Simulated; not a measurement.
# TaBr2, r2SCAN with spin-orbit coupling: a self-consistent calculation at fixed positions

Program: an electronic-structure code (development build), plane waves with its own PAW datasets. The cell is a known structure type with other elements put in, then strained and with its atoms displaced. It was generated, and needn't be a real material.

## Input

Lengths are in Å, energies in eV and positions fractional. Keys for the starting density, mixing and convergence are left out.

```yaml
crystal:
  lattice:
    - [4.091033, 0.021681, 0.044062]
    - [-2.02674, 3.367401, -0.047102]
    - [0.071399, -0.04691, 6.305011]
  atoms:
    - { symbol: Ta, position: [0.975649, 0.993478, 0.998523] }
    - { symbol: Br, position: [0.334397, 0.672214, 0.243472] }
    - { symbol: Br, position: [0.694503, 0.351536, 0.747753] }
kpoints:
  mp_grid: { grid: [5, 5, 3], shift: [0.0, 0.5, 0.5] }
magnetization:
  noncollinear: true
  spin_orbit: true
scf:
  occupations: { method: fermi_dirac }
hamiltonian:
  pseudopotentials: { kind: paw_fr }
  xc: r2scan
basis:
  ecutwfc: 500
```

## Result

- Free energy: -15499.3298 eV per cell, -5166.4433 eV per atom (its zero depends on the PAW datasets)
- Energy extrapolated to zero smearing: -15499.2782 eV per cell
- Valence electrons: 27
- k-points at the start of the run: 38
- Spin: spinor wavefunctions, with every site's spin moment under 0.01 μB

Electrons near each atom are the smooth valence density's integral over a sphere (radii in Å: Ta 1.40, Br 1.40). The spheres may overlap, only waves up to 11 Å⁻¹ are summed, and the values aren't ionic charges.

| Atom | Electrons |
|---|---|
| Ta 1 | 10.92 |
| Br 2 | 6.14 |
| Br 3 | 6.13 |

Long-wave Fourier components of the smooth valence density, as its integral over the cell times exp(-iG·r), in electrons:

| h k l | d, Å | Re | Im |
|---|---|---|---|
| 0 0 1 | 6.303 | 11.0 | 0.10 |
| 1 0 0 | 3.516 | 4.54 | 1.49 |
| 1 -1 0 | 3.482 | 3.74 | 0.93 |
| 0 1 0 | 3.378 | 3.75 | 0.59 |
| 0 0 2 | 3.152 | 0.69 | -0.22 |
| 1 0 1 | 3.086 | 1.25 | 1.48 |
| 1 -1 1 | 3.083 | 11.6 | 0.89 |
| 1 0 -1 | 3.056 | 11.8 | 0.38 |
| 1 -1 -1 | 3.014 | 1.69 | 0.92 |
| 0 1 -1 | 2.996 | 1.74 | 0.72 |
| 0 1 1 | 2.959 | 11.0 | 0.12 |
| 1 -1 2 | 2.368 | 6.46 | 0.69 |
| 1 0 2 | 2.360 | 5.88 | 0.79 |
| 1 0 -2 | 2.334 | 5.94 | 0.43 |

A later search on this cell and these settings reached a state 149 meV per atom lower, so the state above isn't the ground state.
